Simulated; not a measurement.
# Ba3Te4Li4, r2SCAN: a self-consistent calculation at fixed positions

Program: an electronic-structure code (development build), plane waves with its own PAW datasets. The cell is a known structure type with other elements put in, then strained and with its atoms displaced. It was generated, and needn't be a real material.

## Input

Lengths are in Å, energies in eV and positions fractional. Keys for the starting density, mixing and convergence are left out.

```yaml
crystal:
  lattice:
    - [-0.059465, 7.024131, -0.12544]
    - [5.176052, -0.038989, 0.177794]
    - [2.262631, 3.629343, -8.645197]
  atoms:
    - { symbol: Ba, position: [0.986889, 0.01587, 0.006303] }
    - { symbol: Ba, position: [0.657265, 0.147996, 0.709555] }
    - { symbol: Ba, position: [0.35214, 0.898051, 0.251382] }
    - { symbol: Te, position: [0.671522, 0.514553, 0.995519] }
    - { symbol: Te, position: [0.327116, 0.523204, 0.005648] }
    - { symbol: Te, position: [0.201803, 0.190864, 0.58686] }
    - { symbol: Te, position: [0.787308, 0.795622, 0.434407] }
    - { symbol: Li, position: [0.6278, 0.322878, 0.343723] }
    - { symbol: Li, position: [0.010141, 0.345957, 0.353058] }
    - { symbol: Li, position: [0.373871, 0.675958, 0.627404] }
    - { symbol: Li, position: [0.978905, 0.678607, 0.634377] }
kpoints:
  mp_grid: { grid: [3, 4, 2], shift: [0.0, 0.5, 0.5] }
magnetization:
  spin_polarized: false
scf:
  occupations: { method: gaussian, width: 0.0127 }
  lower_state_search: "off"
hamiltonian:
  pseudopotentials: { kind: paw }
  xc: r2scan
basis:
  ecutwfc: 500
```

## Result

- Free energy: -46701.8684 eV per cell, -4245.6244 eV per atom (its zero depends on the PAW datasets)
- Energy extrapolated to zero smearing: -46701.8679 eV per cell
- Valence electrons: 106
- k-points at the start of the run: 12
- Spin: not polarised

Electrons near each atom are the smooth valence density's integral over a sphere (radii in Å: Ba 1.40, Te 1.40, Li 1.40). The spheres may overlap, only waves up to 11 Å⁻¹ are summed, and the values aren't ionic charges.

| Atom | Electrons |
|---|---|
| Ba 1 | 7.40 |
| Ba 2 | 7.41 |
| Ba 3 | 7.41 |
| Te 4 | 14.38 |
| Te 5 | 14.38 |
| Te 6 | 14.17 |
| Te 7 | 14.20 |
| Li 8 | 2.51 |
| Li 9 | 2.56 |
| Li 10 | 2.57 |
| Li 11 | 2.62 |

Long-wave Fourier components of the smooth valence density, as its integral over the cell times exp(-iG·r), in electrons:

| h k l | d, Å | Re | Im |
|---|---|---|---|
| 0 0 1 | 8.652 | 2.89 | 0.58 |
| 1 0 1 | 6.581 | -10.1 | -0.79 |
| 1 0 0 | 6.433 | -5.23 | 1.31 |
| 0 1 0 | 5.045 | -6.36 | 1.65 |
| 0 1 1 | 4.861 | -11.3 | 1.87 |
| 1 0 2 | 4.530 | -16.8 | 3.08 |
| 1 0 -1 | 4.387 | -14.5 | -2.54 |
| 0 0 2 | 4.326 | 31.5 | -5.43 |
| 1 -1 0 | 4.190 | 25.7 | 0.65 |
| 1 1 1 | 4.133 | 27.7 | -1.08 |
| 0 1 -1 | 3.986 | -34.2 | 1.82 |
| 1 -1 1 | 3.887 | -2.66 | 3.85 |
| 1 1 0 | 3.781 | 0.29 | -2.95 |
| 0 1 2 | 3.725 | -30.7 | 3.05 |

This state isn't known to be the ground state.
